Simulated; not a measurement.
# VN, PBE: a self-consistent calculation at fixed positions

Program: an electronic-structure code (development build), plane waves with its own PAW datasets. The cell matches entry 1011318 of the Crystallography Open Database, at 0.906 times its volume per atom.

## Input

Lengths are in Å, energies in eV and positions fractional. Keys for the starting density, mixing and convergence are left out.

```yaml
crystal:
  lattice:
    - [0.0, 2.070413, 2.070413]
    - [2.070413, 0.0, 2.070413]
    - [2.070413, 2.070413, 0.0]
  atoms:
    - { symbol: V, position: [0.0, 0.0, 0.0] }
    - { symbol: "N", position: [0.5, 0.5, 0.5] }
kpoints:
  mp_grid: { grid: [7, 7, 7], shift: [0.0, 0.0, 0.0] }
magnetization:
  spin_polarized: false
scf:
  occupations: { method: fermi_dirac }
  lower_state_search: "off"
hamiltonian:
  pseudopotentials: { kind: paw }
  xc: pbe
basis:
  ecutwfc: 420
```

## Result

- Free energy: -3298.3769 eV per cell, -1649.1885 eV per atom (its zero depends on the PAW datasets)
- Energy extrapolated to zero smearing: -3298.3496 eV per cell
- Valence electrons: 18
- k-points at the start of the run: 20
- Spin: not polarised

Electrons near each atom are the smooth valence density's integral over a sphere (radii in Å: V 1.40, N 1.02). The spheres may overlap, only waves up to 11 Å⁻¹ are summed, and the values aren't ionic charges.

| Atom | Electrons |
|---|---|
| V 1 | 13.01 |
| N 2 | 5.07 |

Long-wave Fourier components of the smooth valence density, as its integral over the cell times exp(-iG·r), in electrons:

| h k l | d, Å | Re | Im |
|---|---|---|---|
| 0 0 1 | 2.391 | 4.17 | 0.00 |
| 0 1 0 | 2.391 | 4.17 | 0.00 |
| 1 0 0 | 2.391 | 4.17 | 0.00 |
| 1 1 1 | 2.391 | 4.17 | 0.00 |
| 0 1 1 | 2.070 | 8.12 | 0.00 |
| 1 0 1 | 2.070 | 8.12 | 0.00 |
| 1 1 0 | 2.070 | 8.12 | 0.00 |
| 0 1 -1 | 1.464 | 4.52 | 0.00 |
| 1 0 -1 | 1.464 | 4.52 | 0.00 |
| 1 1 2 | 1.464 | 4.52 | 0.00 |
| 1 2 1 | 1.464 | 4.52 | 0.00 |
| 1 -1 0 | 1.464 | 4.52 | 0.00 |
| 2 1 1 | 1.464 | 4.52 | 0.00 |
| 0 1 2 | 1.248 | 1.97 | 0.00 |

This state isn't known to be the ground state.
